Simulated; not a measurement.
# Ge2Sc2O8, r2SCAN: a self-consistent calculation at fixed positions

Program: an electronic-structure code (development build), plane waves with its own PAW datasets. The cell is a known structure type with other elements put in, at an estimated volume, with no exact symmetry. It was generated, and needn't be a real material.

## Input

Lengths are in Å, energies in eV and positions fractional. Keys for the starting density, mixing and convergence are left out.

```yaml
crystal:
  lattice:
    - [0.03075584, 4.99414291, -0.02217896]
    - [5.18506426, 0.03075584, -0.12886179]
    - [2.74701518, 2.53639202, -5.55048036]
  atoms:
    - { symbol: Ge, position: [0.975961, 0.985181, 0.031767] }
    - { symbol: Ge, position: [0.7434, 0.241593, 0.499824] }
    - { symbol: Sc, position: [0.499838, 0.511932, 0.005584] }
    - { symbol: Sc, position: [0.240616, 0.756281, 0.497943] }
    - { symbol: O, position: [0.244222, 0.375529, 0.832332] }
    - { symbol: O, position: [0.099166, 0.163793, 0.331783] }
    - { symbol: O, position: [0.904516, 0.810756, 0.830533] }
    - { symbol: O, position: [0.562988, 0.497544, 0.344388] }
    - { symbol: O, position: [0.47324, 0.899701, 0.672133] }
    - { symbol: O, position: [0.654776, 0.101203, 0.160127] }
    - { symbol: O, position: [0.842871, 0.460735, 0.654218] }
    - { symbol: O, position: [0.178118, 0.750357, 0.154745] }
kpoints:
  mp_grid: { grid: [4, 4, 4], shift: [0.5, 0.5, 0.5] }
magnetization:
  spin_polarized: false
scf:
  occupations: { method: fermi_dirac, width: 0.0134 }
  lower_state_search: "off"
hamiltonian:
  pseudopotentials: { kind: paw }
  xc: r2scan
basis:
  ecutwfc: 500
```

## Result

- Free energy: -17440.4571 eV per cell, -1453.3714 eV per atom (its zero depends on the PAW datasets)
- Energy extrapolated to zero smearing: -17440.4522 eV per cell
- Valence electrons: 98
- k-points at the start of the run: 32
- Spin: not polarised

Electrons near each atom are the smooth valence density's integral over a sphere (radii in Å: Ge 1.40, Sc 1.40, O 0.95). The spheres may overlap, only waves up to 11 Å⁻¹ are summed, and the values aren't ionic charges.

| Atom | Electrons |
|---|---|
| Ge 1 | 14.07 |
| Ge 2 | 13.91 |
| Sc 3 | 9.48 |
| Sc 4 | 9.51 |
| O 5 | 5.55 |
| O 6 | 5.68 |
| O 7 | 5.58 |
| O 8 | 5.71 |
| O 9 | 5.65 |
| O 10 | 5.74 |
| O 11 | 5.57 |
| O 12 | 5.76 |

Long-wave Fourier components of the smooth valence density, as its integral over the cell times exp(-iG·r), in electrons:

| h k l | d, Å | Re | Im |
|---|---|---|---|
| 0 0 1 | 5.470 | -0.30 | -2.42 |
| 0 1 1 | 4.775 | 1.15 | 2.67 |
| 0 1 0 | 4.593 | 3.16 | -0.98 |
| 1 0 1 | 4.557 | 4.33 | -4.00 |
| 1 0 0 | 4.529 | 4.08 | 4.67 |
| 1 1 1 | 3.616 | 0.48 | -1.69 |
| 1 -1 0 | 3.574 | -0.69 | -0.26 |
| 1 1 2 | 3.075 | 31.4 | -1.44 |
| 0 1 2 | 3.055 | 8.25 | -11.2 |
| 1 -1 -1 | 3.032 | 29.5 | 4.98 |
| 1 1 0 | 2.961 | 29.9 | 3.09 |
| 1 0 2 | 2.957 | 7.37 | 6.30 |
| 1 -1 1 | 2.954 | 28.6 | 0.07 |
| 1 0 -1 | 2.933 | 7.31 | -5.11 |

This state isn't known to be the ground state.
